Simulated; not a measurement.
# LuP, revPBE: a self-consistent calculation at fixed positions

Program: an electronic-structure code (development build), plane waves with its own PAW datasets. The cell is a known structure type with other elements put in, at an estimated volume, with no exact symmetry. It was generated, and needn't be a real material.

## Input

Lengths are in Å, energies in eV and positions fractional. Keys for the starting density, mixing and convergence are left out.

```yaml
crystal:
  lattice:
    - [-0.00706346, 2.77289742, 2.79497162]
    - [2.7673305, -0.00348487, 2.79139202]
    - [2.7511699, 2.75315823, 0.01267573]
  atoms:
    - { symbol: Lu, position: [0.013497, 0.016823, 0.977944] }
    - { symbol: P, position: [0.494116, 0.505357, 0.501741] }
kpoints:
  mp_grid: { grid: [6, 6, 6], shift: [0.5, 0.5, 0.5] }
magnetization:
  spin_polarized: false
scf:
  occupations: { method: cold, width: 0.0628 }
  lower_state_search: "off"
hamiltonian:
  pseudopotentials: { kind: paw }
  xc: revpbe
basis:
  ecutwfc: 420
```

## Result

- Free energy: -15502.2879 eV per cell, -7751.1439 eV per atom (its zero depends on the PAW datasets)
- Energy extrapolated to zero smearing: -15502.2877 eV per cell
- Valence electrons: 30
- k-points at the start of the run: 108
- Spin: not polarised

Electrons near each atom are the smooth valence density's integral over a sphere (radii in Å: Lu 1.40, P 1.39). The spheres may overlap, only waves up to 11 Å⁻¹ are summed, and the values aren't ionic charges.

| Atom | Electrons |
|---|---|
| Lu 1 | 22.88 |
| P 2 | 4.70 |

Long-wave Fourier components of the smooth valence density, as its integral over the cell times exp(-iG·r), in electrons:

| h k l | d, Å | Re | Im |
|---|---|---|---|
| 1 0 0 | 3.212 | 15.6 | -1.60 |
| 0 1 0 | 3.206 | 15.6 | -1.81 |
| 1 1 1 | 3.201 | 15.6 | -0.91 |
| 0 0 1 | 3.181 | 15.5 | 2.49 |
| 1 1 0 | 2.787 | 17.7 | -3.09 |
| 1 0 1 | 2.765 | 17.8 | 0.92 |
| 0 1 1 | 2.763 | 17.8 | 0.46 |
| 2 1 1 | 1.968 | 12.5 | -1.67 |
| 1 2 1 | 1.965 | 12.4 | -1.94 |
| 1 -1 0 | 1.962 | 12.5 | 0.27 |
| 1 0 -1 | 1.959 | 12.2 | -2.70 |
| 0 1 -1 | 1.957 | 12.1 | -2.97 |
| 1 1 2 | 1.946 | 12.4 | 1.05 |
| 2 2 1 | 1.681 | 10.1 | -2.45 |

This state isn't known to be the ground state.
